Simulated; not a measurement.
# W2Sr4O12Co2, revPBE: a self-consistent calculation at fixed positions

Program: an electronic-structure code (development build), plane waves with its own PAW datasets. The cell is disordered. It was generated, and needn't be a real material.

## Input

Lengths are in Å, energies in eV and positions fractional. Keys for the starting density, mixing and convergence are left out.

```yaml
crystal:
  lattice:
    - [6.846542, -0.032306, 0.356184]
    - [0.342814, 6.540128, 0.933789]
    - [0.359095, 0.646378, 5.724482]
  atoms:
    - { symbol: W, position: [0.717386, 0.949574, 0.084314] }
    - { symbol: W, position: [0.373656, 0.006506, 0.623077] }
    - { symbol: Sr, position: [0.435804, 0.566746, 0.837507] }
    - { symbol: Sr, position: [0.935419, 0.719455, 0.763431] }
    - { symbol: Sr, position: [0.16257, 0.569726, 0.321861] }
    - { symbol: Sr, position: [0.071765, 0.057102, 0.27296] }
    - { symbol: O, position: [0.137885, 0.415008, 0.746943] }
    - { symbol: O, position: [0.721813, 0.479363, 0.06506] }
    - { symbol: O, position: [0.527632, 0.170522, 0.838918] }
    - { symbol: O, position: [0.402083, 0.869686, 0.114827] }
    - { symbol: O, position: [0.935282, 0.288265, 0.797627] }
    - { symbol: O, position: [0.080349, 0.084041, 0.79379] }
    - { symbol: O, position: [0.706727, 0.337561, 0.763343] }
    - { symbol: O, position: [0.715301, 0.589983, 0.532244] }
    - { symbol: O, position: [0.544884, 0.665448, 0.264958] }
    - { symbol: O, position: [0.6285, 0.833848, 0.477848] }
    - { symbol: O, position: [0.332973, 0.328866, 0.627712] }
    - { symbol: O, position: [0.092321, 0.405662, 0.022278] }
    - { symbol: Co, position: [0.602223, 0.341853, 0.451785] }
    - { symbol: Co, position: [0.450106, 0.201209, 0.181481] }
kpoints:
  mp_grid: { grid: [3, 3, 3], shift: [0.0, 0.0, 0.0] }
magnetization:
  spin_polarized: false
scf:
  occupations: { method: fermi_dirac }
  lower_state_search: "off"
hamiltonian:
  pseudopotentials: { kind: paw }
  xc: revpbe
basis:
  ecutwfc: 420
```

## Result

- Free energy: -52030.3572 eV per cell, -2601.5179 eV per atom (its zero depends on the PAW datasets)
- Energy extrapolated to zero smearing: -52030.0912 eV per cell
- Valence electrons: 174
- k-points at the start of the run: 14
- Spin: not polarised

Electrons near each atom are the smooth valence density's integral over a sphere (radii in Å: W 1.40, Sr 1.40, O 0.95, Co 1.39). The spheres may overlap, only waves up to 11 Å⁻¹ are summed, and the values aren't ionic charges.

| Atom | Electrons |
|---|---|
| W 1 | 12.21 |
| W 2 | 12.33 |
| Sr 3 | 8.38 |
| Sr 4 | 8.30 |
| Sr 5 | 8.22 |
| Sr 6 | 8.28 |
| O 7 | 5.73 |
| O 8 | 5.47 |
| O 9 | 5.66 |
| O 10 | 5.54 |
| O 11 | 5.59 |
| O 12 | 5.56 |
| O 13 | 5.61 |
| O 14 | 5.59 |
| O 15 | 5.51 |
| O 16 | 5.58 |
| O 17 | 5.73 |
| O 18 | 5.65 |
| Co 19 | 16.91 |
| Co 20 | 16.80 |

Long-wave Fourier components of the smooth valence density, as its integral over the cell times exp(-iG·r), in electrons:

| h k l | d, Å | Re | Im |
|---|---|---|---|
| 1 0 0 | 6.809 | -34.7 | 4.27 |
| 0 1 0 | 6.396 | -4.73 | -25.9 |
| 0 0 1 | 5.553 | -0.39 | 1.41 |
| 0 1 1 | 4.833 | 12.6 | -8.95 |
| 1 1 0 | 4.726 | -11.3 | 4.82 |
| 1 -1 0 | 4.601 | 2.37 | -18.8 |
| 1 0 1 | 4.538 | 13.5 | 16.9 |
| 1 1 1 | 4.163 | 1.17 | 4.03 |
| 1 0 -1 | 4.102 | 7.83 | -16.7 |
| 0 1 -1 | 3.755 | 3.16 | 7.67 |
| 1 -1 -1 | 3.752 | -4.59 | 20.4 |
| 2 0 0 | 3.405 | 16.4 | -16.8 |
| 1 -1 1 | 3.365 | -7.03 | 15.0 |
| 1 1 -1 | 3.216 | -15.7 | 3.86 |

This state isn't known to be the ground state.
